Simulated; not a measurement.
# La2O2Se, PBE0: a self-consistent calculation at fixed positions

Program: an electronic-structure code (development build), plane waves with its own PAW datasets. The cell matches entry 2310832 of the Crystallography Open Database, at 1.043 times its volume per atom.

## Input

Lengths are in Å, energies in eV and positions fractional. Keys for the starting density, mixing and convergence are left out.

```yaml
crystal:
  lattice:
    - [2.063608, 3.574271, 0.0]
    - [-2.063608, 3.574271, 0.0]
    - [0.0, 0.0, 7.22415]
  atoms:
    - { symbol: La, position: [0.3333, 0.3334, 0.29] }
    - { symbol: La, position: [0.6667, 0.6666, 0.71] }
    - { symbol: O, position: [0.3333, 0.3334, 0.62] }
    - { symbol: O, position: [0.6667, 0.6666, 0.38] }
    - { symbol: Se, position: [0.0, 0.0, 0.0] }
kpoints:
  mp_grid: { grid: [3, 3, 2], shift: [0, 0, 0] }
magnetization:
  spin_polarized: false
scf:
  occupations: { method: gaussian, width: 0.0742 }
hamiltonian:
  pseudopotentials: { kind: paw }
  xc: pbe0
basis:
  ecutwfc: 420
```

## Result

The hybrid ran on the mesh above. Its free energy and density were then corrected to a 5×5×3 mesh, by adding the change that a PBE run showed between the two meshes.

- Free energy: -19123.0813 eV per cell, -3824.6163 eV per atom (its zero depends on the PAW datasets)
- Valence electrons: 50
- k-points at the start of the run: 8
- Spin: not polarised

Electrons near each atom are the smooth valence density's integral over a sphere (radii in Å: La 1.40, O 0.95, Se 1.40). The spheres may overlap, only waves up to 11 Å⁻¹ are summed, and the values aren't ionic charges.

| Atom | Electrons |
|---|---|
| La 1 | 8.16 |
| La 2 | 8.16 |
| O 3 | 5.71 |
| O 4 | 5.71 |
| Se 5 | 15.14 |

Long-wave Fourier components of the smooth valence density, as its integral over the cell times exp(-iG·r), in electrons:

| h k l | d, Å | Re | Im |
|---|---|---|---|
| 0 0 1 | 7.224 | 2.10 | 0.00 |
| 0 0 2 | 3.612 | 3.73 | 0.00 |
| 0 1 0 | 3.574 | 1.81 | 0.00 |
| 1 1 0 | 3.574 | 1.82 | 0.00 |
| 1 0 0 | 3.574 | 1.82 | 0.00 |
| 0 1 1 | 3.204 | 14.3 | 0.00 |
| 0 1 -1 | 3.204 | 17.9 | 0.00 |
| 1 1 1 | 3.204 | 17.9 | 0.00 |
| 1 1 -1 | 3.204 | 14.3 | 0.00 |
| 1 0 1 | 3.204 | 14.3 | 0.00 |
| 1 0 -1 | 3.204 | 17.9 | 0.00 |
| 0 1 2 | 2.541 | 7.41 | 0.00 |
| 0 1 -2 | 2.541 | 16.5 | 0.00 |
| 1 1 2 | 2.541 | 16.5 | 0.00 |

This state isn't known to be the ground state.
